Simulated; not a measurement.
# PdZnCu2S4, LDA +U: a self-consistent calculation at fixed positions

Program: an electronic-structure code (development build), plane waves with its own PAW datasets. The cell is a known structure type with other elements put in, at an estimated volume. It was generated, and needn't be a real material.

## Input

Lengths are in Å, energies in eV and positions fractional. Keys for the starting density, mixing and convergence are left out.

```yaml
crystal:
  lattice:
    - [0.0, 5.246262, 0.0]
    - [5.246262, 0.0, 0.0]
    - [2.623131, 2.623131, -5.140228]
  atoms:
    - { symbol: Pd, position: [0.0, 0.0, 0.0] }
    - { symbol: Zn, position: [0.5, 0.5, 0.0] }
    - { symbol: Cu, position: [0.75, 0.25, 0.5] }
    - { symbol: Cu, position: [0.25, 0.75, 0.5] }
    - { symbol: S, position: [0.3931, 0.3931, 0.7534] }
    - { symbol: S, position: [0.6069, 0.1465, 0.2466] }
    - { symbol: S, position: [0.8535, 0.8535, 0.7534] }
    - { symbol: S, position: [0.1465, 0.6069, 0.2466] }
kpoints:
  mp_grid: { grid: [4, 4, 4], shift: [0.0, 0.0, 0.5] }
magnetization:
  spin_polarized: true
scf:
  occupations: { method: gaussian, width: 0.0124 }
hamiltonian:
  pseudopotentials: { kind: paw }
  xc: lda
  hubbard:
    projectors: all-electron-ortho-atomic
    sites:
      - { species: Cu, l: d, u_eff: 2.91 }
      - { species: Pd, l: d, u_eff: 2.49 }
      - { species: S, l: p, u_eff: 0.0 }
    v: [{ species: [Cu, S], l: [d, p], v: 0.41, r_cut: 2.726 }]
basis:
  ecutwfc: 420
```

## Result

- Free energy: -26680.3093 eV per cell, -3335.0387 eV per atom (its zero depends on the PAW datasets)
- Energy extrapolated to zero smearing: -26680.3090 eV per cell
- Valence electrons: 92
- k-points at the start of the run: 11
- Spin: collinear
- Total spin moment of the cell: about 0.1 μB

Electrons near each atom are the smooth valence density's integral over a sphere (radii in Å: Pd 1.40, Zn 1.40, Cu 1.40, S 1.32). The spheres may overlap, only waves up to 11 Å⁻¹ are summed, and the values aren't ionic charges. The spin moments are the program's own, from other spheres that don't overlap.

| Atom | Electrons | Spin moment, μB |
|---|---|---|
| Pd 1 | 17.46 | 0.03 |
| Zn 2 | 12.33 | 0.00 |
| Cu 3 | 18.87 | 0.01 |
| Cu 4 | 18.87 | 0.01 |
| S 5 | 5.49 | 0.01 |
| S 6 | 5.49 | 0.01 |
| S 7 | 5.49 | 0.01 |
| S 8 | 5.49 | 0.01 |

Long-wave Fourier components of the smooth valence density, as its integral over the cell times exp(-iG·r), in electrons:

| h k l | d, Å | Re | Im |
|---|---|---|---|
| 0 0 1 | 5.140 | -8.22 | 0.00 |
| 0 1 0 | 4.673 | 3.21 | 0.00 |
| 1 0 0 | 4.673 | 3.21 | 0.00 |
| 0 1 1 | 4.673 | 3.21 | 0.00 |
| 1 0 1 | 4.673 | 3.21 | 0.00 |
| 1 1 1 | 3.710 | -8.74 | 0.00 |
| 1 -1 0 | 3.710 | -8.74 | 0.00 |
| 1 1 0 | 3.008 | 49.2 | 10.2 |
| 1 1 2 | 3.008 | 49.2 | -10.2 |
| 1 -1 1 | 3.008 | 49.2 | 10.2 |
| 1 -1 -1 | 3.008 | 49.2 | -10.2 |
| 0 1 2 | 2.869 | 3.77 | 0.00 |
| 0 1 -1 | 2.869 | 3.77 | 0.00 |
| 1 0 2 | 2.869 | 3.77 | 0.00 |

This state isn't known to be the ground state.
